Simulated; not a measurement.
# F8Sn4P, a composed functional: a self-consistent calculation at fixed positions

Program: an electronic-structure code (development build), plane waves with its own PAW datasets. The cell is a crystal's, with a point defect. It was generated, and needn't be a real material.

## Input

Lengths are in Å, energies in eV and positions fractional. Keys for the starting density, mixing and convergence are left out.

```yaml
crystal:
  lattice:
    - [5.054174, 0.013698, -0.004842]
    - [0.014111, 5.231476, 0.02784]
    - [-0.008228, 0.045925, 8.598112]
  atoms:
    - { symbol: F, position: [0.559923, 0.162046, 0.998918] }
    - { symbol: F, position: [0.95171, 0.843665, 0.488671] }
    - { symbol: F, position: [0.059016, 0.33646, 0.010159] }
    - { symbol: F, position: [0.474308, 0.658652, 0.498597] }
    - { symbol: Sn, position: [0.26995, 0.99708, 0.127625] }
    - { symbol: Sn, position: [0.252142, 0.987538, 0.634972] }
    - { symbol: Sn, position: [0.794575, 0.478423, 0.873219] }
    - { symbol: Sn, position: [0.715877, 0.519376, 0.360137] }
    - { symbol: F, position: [0.35127, 0.203052, 0.393087] }
    - { symbol: F, position: [0.147104, 0.807027, 0.885182] }
    - { symbol: F, position: [0.872537, 0.290222, 0.618197] }
    - { symbol: F, position: [0.620894, 0.698219, 0.121936] }
    - { symbol: P, position: [0.214136, 0.49722, 0.739708] }
kpoints:
  mp_grid: { grid: [4, 4, 2], shift: [0.5, 0.0, 0.5] }
magnetization:
  spin_polarized: false
scf:
  occupations: { method: cold, width: 0.2008 }
  lower_state_search: "off"
hamiltonian:
  pseudopotentials: { kind: paw }
  xc: { exchange: r2scan, correlation: pbesol }
basis:
  ecutwfc: 500
```

## Result

- Free energy: -31442.3376 eV per cell, -2418.6414 eV per atom (its zero depends on the PAW datasets)
- Energy extrapolated to zero smearing: -31442.3341 eV per cell
- Valence electrons: 117
- k-points at the start of the run: 16
- Spin: not polarised

Electrons near each atom are the smooth valence density's integral over a sphere (radii in Å: F 0.96, Sn 1.40, P 1.39). The spheres may overlap, only waves up to 11 Å⁻¹ are summed, and the values aren't ionic charges.

| Atom | Electrons |
|---|---|
| F 1 | 6.77 |
| F 2 | 6.74 |
| F 3 | 6.82 |
| F 4 | 6.84 |
| Sn 5 | 12.01 |
| Sn 6 | 12.00 |
| Sn 7 | 12.29 |
| Sn 8 | 12.26 |
| F 9 | 6.70 |
| F 10 | 6.75 |
| F 11 | 6.71 |
| F 12 | 6.72 |
| P 13 | 4.41 |

Long-wave Fourier components of the smooth valence density, as its integral over the cell times exp(-iG·r), in electrons:

| h k l | d, Å | Re | Im |
|---|---|---|---|
| 0 0 1 | 8.598 | 0.49 | 3.28 |
| 0 1 0 | 5.231 | -2.88 | 0.29 |
| 1 0 0 | 5.054 | -0.34 | -4.26 |
| 0 1 1 | 4.490 | 2.07 | -7.07 |
| 0 1 -1 | 4.448 | -2.44 | -3.76 |
| 1 0 -1 | 4.361 | -2.22 | -15.5 |
| 1 0 1 | 4.353 | 6.01 | 14.7 |
| 0 0 2 | 4.299 | 21.0 | -0.34 |
| 1 1 0 | 3.645 | -0.88 | -37.9 |
| 1 -1 0 | 3.625 | -1.66 | -33.4 |
| 1 1 1 | 3.363 | -11.5 | 9.24 |
| 1 -1 -1 | 3.351 | -12.5 | 15.9 |
| 1 1 -1 | 3.348 | -6.58 | -10.2 |
| 0 1 2 | 3.339 | 3.03 | -27.9 |

This state isn't known to be the ground state.
